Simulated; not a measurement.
# Ni2F4, PBE: a self-consistent calculation at fixed positions

Program: an electronic-structure code (development build), plane waves with its own PAW datasets. The cell is a slab in vacuum. It was generated, and needn't be a real material.

## Input

Lengths are in Å, energies in eV and positions fractional. Keys for the starting density, mixing and convergence are left out.

```yaml
crystal:
  lattice:
    - [4.593587, 0.0, 0.0]
    - [0.153367, 5.750859, 0.0]
    - [0.0, 0.0, 18.650188]
  atoms:
    - { symbol: Ni, position: [0.994411, 0.145625, 0.50030463], spin: 2.0 }
    - { symbol: Ni, position: [0.498218, 0.647181, 0.49926553], spin: -2.0 }
    - { symbol: F, position: [0.297269, 0.367004, 0.45665432] }
    - { symbol: F, position: [0.194088, 0.860384, 0.45575948] }
    - { symbol: F, position: [0.687167, 0.933084, 0.54227362] }
    - { symbol: F, position: [0.792471, 0.426179, 0.54424052] }
kpoints:
  mp_grid: { grid: [4, 3, 1], shift: [0.5, 0.5, 0.0] }
magnetization:
  spin_polarized: true
scf:
  occupations: { method: fermi_dirac }
hamiltonian:
  pseudopotentials: { kind: paw }
  xc: pbe
efield:
  axis: 3
  dipole_correction: true
basis:
  ecutwfc: 420
```

## Result

- Free energy: -14909.6093 eV per cell, -2484.9349 eV per atom (its zero depends on the PAW datasets)
- Energy extrapolated to zero smearing: -14909.5365 eV per cell
- Valence electrons: 64
- k-points at the start of the run: 6
- Spin: collinear
- Total spin moment of the cell: about 0.0 μB

Electrons near each atom are the smooth valence density's integral over a sphere (radii in Å: Ni 1.38, F 0.96). The spheres may overlap, only waves up to 11 Å⁻¹ are summed, and the values aren't ionic charges. The spin moments are the program's own, from other spheres that don't overlap.

| Atom | Electrons | Spin moment, μB |
|---|---|---|
| Ni 1 | 17.04 | 1.55 |
| Ni 2 | 17.10 | -1.55 |
| F 3 | 6.64 | 0.02 |
| F 4 | 6.65 | -0.03 |
| F 5 | 6.64 | 0.03 |
| F 6 | 6.65 | -0.03 |

Long-wave Fourier components of the smooth valence density, as its integral over the cell times exp(-iG·r), in electrons:

| h k l | d, Å | Re | Im |
|---|---|---|---|
| 0 0 1 | 18.650 | -62.4 | -0.09 |
| 0 0 2 | 9.325 | 57.8 | 0.17 |
| 0 0 3 | 6.217 | -51.0 | -0.23 |
| 0 1 0 | 5.751 | 0.04 | 0.01 |
| 0 1 1 | 5.495 | 0.21 | 0.05 |
| 0 1 -1 | 5.495 | -0.31 | -0.08 |
| 0 1 2 | 4.895 | -0.39 | -0.10 |
| 0 1 -2 | 4.895 | 0.59 | 0.16 |
| 0 0 4 | 4.662 | 42.7 | 0.25 |
| 1 0 0 | 4.592 | -0.46 | 0.31 |
| 1 0 1 | 4.459 | -6.12 | -0.51 |
| 1 0 -1 | 4.459 | 7.02 | -0.14 |
| 0 1 3 | 4.222 | 0.49 | 0.18 |
| 0 1 -3 | 4.222 | -0.82 | -0.27 |

This state isn't known to be the ground state.
